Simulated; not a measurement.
# LuFe2O5Pd4Sb2, r2SCAN: a self-consistent calculation at fixed positions

Program: an electronic-structure code (development build), plane waves with its own PAW datasets. The cell is a stack of two films. It was generated, and needn't be a real material.

## Input

Lengths are in Å, energies in eV and positions fractional. Keys for the starting density, mixing and convergence are left out.

```yaml
crystal:
  lattice:
    - [3.819337, -0.181, 0.055036]
    - [2.291518, -8.116241, 0.475244]
    - [0.106702, -0.411454, 7.2659]
  atoms:
    - { symbol: Lu, position: [0.182847, 0.981648, 0.184215] }
    - { symbol: Fe, position: [0.478659, 0.343981, 0.274189] }
    - { symbol: Fe, position: [0.855263, 0.620429, 0.112853] }
    - { symbol: O, position: [0.351825, 0.603096, 0.227161] }
    - { symbol: O, position: [0.986011, 0.365589, 0.14037] }
    - { symbol: O, position: [0.618358, 0.115614, 0.300305] }
    - { symbol: O, position: [0.741498, 0.838406, 0.093225] }
    - { symbol: Pd, position: [0.215333, 0.292654, 0.81755] }
    - { symbol: Pd, position: [0.737797, 0.21854, 0.538516] }
    - { symbol: Pd, position: [0.095721, 0.514481, 0.445311] }
    - { symbol: Pd, position: [0.411261, 0.907924, 0.627141] }
    - { symbol: O, position: [0.243375, 0.207468, 0.526759] }
    - { symbol: Sb, position: [0.824211, 0.033441, 0.893745] }
    - { symbol: Sb, position: [0.577018, 0.541491, 0.729856] }
kpoints:
  mp_grid: { grid: [5, 3, 3], shift: [0.0, 0.0, 0.5] }
magnetization:
  spin_polarized: false
scf:
  occupations: { method: cold, width: 0.1383 }
  lower_state_search: "off"
hamiltonian:
  pseudopotentials: { kind: paw }
  xc: r2scan
basis:
  ecutwfc: 500
```

## Result

- Free energy: -67489.5435 eV per cell, -4820.6817 eV per atom (its zero depends on the PAW datasets)
- Energy extrapolated to zero smearing: -67489.5448 eV per cell
- Valence electrons: 189
- k-points at the start of the run: 23
- Spin: not polarised

Electrons near each atom are the smooth valence density's integral over a sphere (radii in Å: Lu 1.40, Fe 1.40, O 0.95, Pd 1.40, Sb 1.40). The spheres may overlap, only waves up to 11 Å⁻¹ are summed, and the values aren't ionic charges.

| Atom | Electrons |
|---|---|
| Lu 1 | 22.98 |
| Fe 2 | 16.53 |
| Fe 3 | 16.15 |
| O 4 | 5.63 |
| O 5 | 5.55 |
| O 6 | 5.72 |
| O 7 | 5.80 |
| Pd 8 | 17.26 |
| Pd 9 | 17.94 |
| Pd 10 | 17.49 |
| Pd 11 | 17.03 |
| O 12 | 5.73 |
| Sb 13 | 13.33 |
| Sb 14 | 13.01 |

Long-wave Fourier components of the smooth valence density, as its integral over the cell times exp(-iG·r), in electrons:

| h k l | d, Å | Re | Im |
|---|---|---|---|
| 0 1 0 | 7.962 | 0.56 | -26.1 |
| 0 0 1 | 7.230 | -7.45 | -16.2 |
| 0 1 1 | 5.673 | 18.1 | 21.1 |
| 0 1 -1 | 5.081 | 3.41 | 13.0 |
| 0 2 0 | 3.981 | 23.4 | 2.88 |
| 1 1 0 | 3.781 | -7.31 | -2.08 |
| 0 2 1 | 3.662 | 5.59 | -13.5 |
| 1 0 0 | 3.626 | -1.65 | -9.55 |
| 0 0 2 | 3.615 | -20.6 | -25.6 |
| 0 1 2 | 3.437 | 28.7 | -12.0 |
| 1 1 1 | 3.418 | 4.65 | -10.3 |
| 0 2 -1 | 3.336 | 9.98 | 12.0 |
| 1 1 -1 | 3.288 | -17.0 | -1.03 |
| 1 0 -1 | 3.248 | 24.2 | 19.9 |

This state isn't known to be the ground state.
